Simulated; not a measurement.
# Tm3Ru3ScCo3B2, a composed functional +U: a self-consistent calculation at fixed positions

Program: an electronic-structure code (development build), plane waves with its own PAW datasets. The cell is a stack of two films. It was generated, and needn't be a real material.

## Input

Lengths are in Å, energies in eV and positions fractional. Keys for the starting density, mixing and convergence are left out.

```yaml
crystal:
  lattice:
    - [3.20967, 0.022785, 0.031654]
    - [-0.03467, -4.818417, -0.041045]
    - [0.121347, 0.103408, 12.292093]
  atoms:
    - { symbol: Tm, position: [0.419891, 0.787631, 0.102331] }
    - { symbol: Tm, position: [0.391591, 0.289522, 0.331018] }
    - { symbol: Tm, position: [0.391477, 0.787947, 0.504263] }
    - { symbol: Ru, position: [0.921458, 0.24876, 0.102573] }
    - { symbol: Ru, position: [0.853158, 0.76529, 0.330452] }
    - { symbol: Ru, position: [0.873581, 0.314172, 0.524411] }
    - { symbol: Sc, position: [0.830017, 0.632792, 0.684096] }
    - { symbol: Co, position: [0.334175, 0.393856, 0.855976] }
    - { symbol: Co, position: [0.322164, 0.873296, 0.847764] }
    - { symbol: Co, position: [0.34413, 0.092333, 0.677431] }
    - { symbol: B, position: [0.871836, 0.169744, 0.777618] }
    - { symbol: B, position: [0.91448, 0.683092, 0.921349] }
kpoints:
  mp_grid: { grid: [6, 4, 2], shift: [0.5, 0.0, 0.0] }
magnetization:
  spin_polarized: false
scf:
  occupations: { method: fermi_dirac }
hamiltonian:
  pseudopotentials: { kind: paw }
  xc: { exchange: { b88: 0.85, rpbe: 0.15 }, correlation: lyp }
  hubbard:
    projectors: all-electron-ortho-atomic
    sites:
      - { species: Ru, l: d, u_eff: 1.95 }
      - { species: Tm, l: f, u_eff: 2.86 }
basis:
  ecutwfc: 420
```

## Result

- Free energy: -74311.4667 eV per cell, -6192.6222 eV per atom (its zero depends on the PAW datasets)
- Energy extrapolated to zero smearing: -74311.1382 eV per cell
- Valence electrons: 185
- k-points at the start of the run: 24
- Spin: not polarised

Electrons near each atom are the smooth valence density's integral over a sphere (radii in Å: Tm 1.40, Ru 1.40, Sc 1.40, Co 1.39, B 1.15). The spheres may overlap, only waves up to 11 Å⁻¹ are summed, and the values aren't ionic charges.

| Atom | Electrons |
|---|---|
| Tm 1 | 21.04 |
| Tm 2 | 21.14 |
| Tm 3 | 21.41 |
| Ru 4 | 14.98 |
| Ru 5 | 15.28 |
| Ru 6 | 15.31 |
| Sc 7 | 9.87 |
| Co 8 | 16.89 |
| Co 9 | 17.18 |
| Co 10 | 17.12 |
| B 11 | 2.91 |
| B 12 | 2.86 |

Eigenvalues of the Hubbard occupation matrices (for one spin):

- Tm 1 4f: 0.33 0.99 0.99 0.99 0.99 0.99 1.00
- Tm 2 4f: 0.32 0.99 0.99 0.99 0.99 1.00 1.00
- Tm 3 4f: 0.36 0.98 0.98 0.99 0.99 0.99 0.99
- Ru 4 4d: 0.62 0.64 0.81 0.83 0.87
- Ru 5 4d: 0.61 0.66 0.84 0.84 0.85
- Ru 6 4d: 0.60 0.73 0.79 0.82 0.84

Long-wave Fourier components of the smooth valence density, as its integral over the cell times exp(-iG·r), in electrons:

| h k l | d, Å | Re | Im |
|---|---|---|---|
| 0 0 1 | 12.289 | -14.5 | 2.70 |
| 0 0 2 | 6.144 | -0.49 | 4.47 |
| 0 1 0 | 4.817 | 6.21 | 6.49 |
| 0 1 -1 | 4.511 | 0.05 | -2.11 |
| 0 1 1 | 4.460 | 1.62 | 8.90 |
| 0 0 3 | 4.096 | -15.6 | -15.6 |
| 0 1 -2 | 3.822 | -6.97 | 26.7 |
| 0 1 2 | 3.761 | 1.15 | 0.60 |
| 1 0 0 | 3.209 | -31.1 | -34.2 |
| 0 1 -3 | 3.147 | -4.80 | -9.02 |
| 1 0 1 | 3.120 | 17.2 | -10.8 |
| 0 1 3 | 3.095 | 8.81 | -26.8 |
| 1 0 -1 | 3.090 | -16.3 | -6.48 |
| 0 0 4 | 3.072 | -33.8 | -39.3 |

This state isn't known to be the ground state.
